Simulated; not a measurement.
# Mn2Co2Li2O8, PBE +U: a self-consistent calculation at fixed positions

Program: an electronic-structure code (development build), plane waves with its own PAW datasets. The cell is a known structure type with other elements put in, at an estimated volume. It was generated, and needn't be a real material.

## Input

Lengths are in Å, energies in eV and positions fractional. Keys for the starting density, mixing and convergence are left out.

```yaml
crystal:
  lattice:
    - [0.0, 5.73077627, 0.0]
    - [5.57493147, 0.0, 0.0]
    - [2.78746574, 2.86538813, -4.31534373]
  atoms:
    - { symbol: Mn, position: [0.637, 0.387, 0.226], spin: -4.5 }
    - { symbol: Mn, position: [0.363, 0.613, 0.774], spin: -4.5 }
    - { symbol: Co, position: [0.0, 0.0, 0.0], spin: 3.0 }
    - { symbol: Co, position: [0.5, 0.0, 0.0], spin: 3.0 }
    - { symbol: Li, position: [0.0, 0.0, 0.5] }
    - { symbol: Li, position: [0.0, 0.5, 0.5] }
    - { symbol: O, position: [0.285, 0.275, 0.45] }
    - { symbol: O, position: [0.765, 0.275, 0.45] }
    - { symbol: O, position: [0.715, 0.725, 0.55] }
    - { symbol: O, position: [0.235, 0.725, 0.55] }
    - { symbol: O, position: [0.25, 0.23, 0.0] }
    - { symbol: O, position: [0.25, 0.77, 0.0] }
    - { symbol: O, position: [0.75, 0.23, 0.0] }
    - { symbol: O, position: [0.75, 0.77, 0.0] }
kpoints:
  mp_grid: { grid: [4, 4, 4], shift: [0.0, 0.0, 0.0] }
magnetization:
  spin_polarized: true
scf:
  occupations: { method: fermi_dirac, width: 0.0105 }
hamiltonian:
  pseudopotentials: { kind: paw }
  xc: pbe
  hubbard:
    projectors: all-electron-ortho-atomic
    sites:
      - { species: Co, l: d, u_eff: 1.9 }
      - { species: Mn, l: d, u_eff: 3.05 }
basis:
  ecutwfc: 420
```

## Result

- Free energy: -22990.9612 eV per cell, -1642.2115 eV per atom (its zero depends on the PAW datasets)
- Energy extrapolated to zero smearing: -22990.9612 eV per cell
- Valence electrons: 118
- k-points at the start of the run: 36 (the crystal's symmetry wasn't imposed)
- Spin: collinear
- Total spin moment of the cell: about 2.0 μB

Electrons near each atom are the smooth valence density's integral over a sphere (radii in Å: Mn 1.40, Co 1.39, Li 1.40, O 0.95). The spheres may overlap, only waves up to 11 Å⁻¹ are summed, and the values aren't ionic charges. The spin moments are the program's own, from other spheres that don't overlap.

| Atom | Electrons | Spin moment, μB |
|---|---|---|
| Mn 1 | 16.65 | -1.56 |
| Mn 2 | 16.65 | -1.56 |
| Co 3 | 17.02 | 2.41 |
| Co 4 | 17.02 | 2.41 |
| Li 5 | 3.40 | 0.00 |
| Li 6 | 3.40 | 0.00 |
| O 7 | 5.70 | 0.02 |
| O 8 | 5.70 | 0.02 |
| O 9 | 5.70 | 0.02 |
| O 10 | 5.70 | 0.02 |
| O 11 | 5.76 | 0.11 |
| O 12 | 5.76 | 0.11 |
| O 13 | 5.76 | 0.11 |
| O 14 | 5.76 | 0.11 |

Long-wave Fourier components of the smooth valence density, as its integral over the cell times exp(-iG·r), in electrons:

| h k l | d, Å | Re | Im |
|---|---|---|---|
| 1 0 0 | 4.774 | -13.0 | 0.00 |
| 1 0 1 | 4.774 | 13.0 | 0.00 |
| 0 1 1 | 4.683 | 9.71 | 0.00 |
| 0 1 0 | 4.683 | 9.71 | 0.00 |
| 0 0 1 | 4.315 | 28.6 | 0.00 |
| 1 -1 -1 | 2.932 | 20.1 | 0.00 |
| 1 1 2 | 2.932 | -20.1 | 0.00 |
| 1 1 0 | 2.932 | 20.1 | 0.00 |
| 1 -1 1 | 2.932 | -20.1 | 0.00 |
| 2 0 1 | 2.865 | 0.83 | 0.00 |
| 0 2 1 | 2.788 | 40.0 | 0.00 |
| 1 0 -1 | 2.571 | -18.0 | 0.00 |
| 1 0 2 | 2.571 | 18.0 | 0.00 |
| 0 1 2 | 2.557 | 41.9 | 0.00 |

This state isn't known to be the ground state.
